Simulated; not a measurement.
# Cl2Y2, a composed functional: a self-consistent calculation at fixed positions

Program: an electronic-structure code (development build), plane waves with its own PAW datasets. The cell matches entry 4344519 of the Crystallography Open Database, at 1.030 times its volume per atom.

## Input

Lengths are in Å, energies in eV and positions fractional. Keys for the starting density, mixing and convergence are left out.

```yaml
crystal:
  lattice:
    - [3.788962, 0.0, 0.0]
    - [-1.894481, 3.28134, 0.0]
    - [0.0, -2.187557, 9.264645]
  atoms:
    - { symbol: Cl, position: [0.3883, 0.7766, 0.1649] }
    - { symbol: Cl, position: [0.6117, 0.2234, 0.8351] }
    - { symbol: "Y", position: [0.21683, 0.43366, 0.65049] }
    - { symbol: "Y", position: [0.78317, 0.56634, 0.34951] }
kpoints:
  mp_grid: { grid: [6, 6, 2], shift: [0.0, 0.5, 0.5] }
magnetization:
  spin_polarized: false
scf:
  occupations: { method: fermi_dirac }
  lower_state_search: "off"
hamiltonian:
  pseudopotentials: { kind: paw }
  xc: { exchange: r2scan, correlation: pbesol }
basis:
  ecutwfc: 500
```

## Result

- Free energy: -9913.2835 eV per cell, -2478.3209 eV per atom (its zero depends on the PAW datasets)
- Energy extrapolated to zero smearing: -9913.1935 eV per cell
- Valence electrons: 36
- k-points at the start of the run: 21
- Spin: not polarised

Electrons near each atom are the smooth valence density's integral over a sphere (radii in Å: Cl 1.28, Y 1.40). The spheres may overlap, only waves up to 11 Å⁻¹ are summed, and the values aren't ionic charges.

| Atom | Electrons |
|---|---|
| Cl 1 | 6.29 |
| Cl 2 | 6.29 |
| Y 3 | 8.76 |
| Y 4 | 8.76 |

Long-wave Fourier components of the smooth valence density, as its integral over the cell times exp(-iG·r), in electrons:

| h k l | d, Å | Re | Im |
|---|---|---|---|
| 0 0 1 | 9.265 | -5.03 | 0.00 |
| 0 0 2 | 4.632 | -9.48 | 0.00 |
| 0 1 -1 | 3.259 | -3.62 | 0.00 |
| 1 0 0 | 3.259 | -3.62 | 0.00 |
| 1 -1 0 | 3.259 | -3.62 | 0.00 |
| 0 1 0 | 3.193 | -8.84 | 0.00 |
| 1 0 -1 | 3.193 | -8.84 | 0.00 |
| 1 -1 1 | 3.193 | -8.84 | 0.00 |
| 0 0 3 | 3.088 | 2.81 | 0.00 |
| 0 1 -2 | 2.967 | 0.29 | 0.00 |
| 1 0 1 | 2.967 | 0.29 | 0.00 |
| 1 -1 -1 | 2.967 | 0.29 | 0.00 |
| 0 1 1 | 2.826 | 14.4 | 0.00 |
| 1 0 -2 | 2.826 | 14.4 | 0.00 |

This state isn't known to be the ground state.
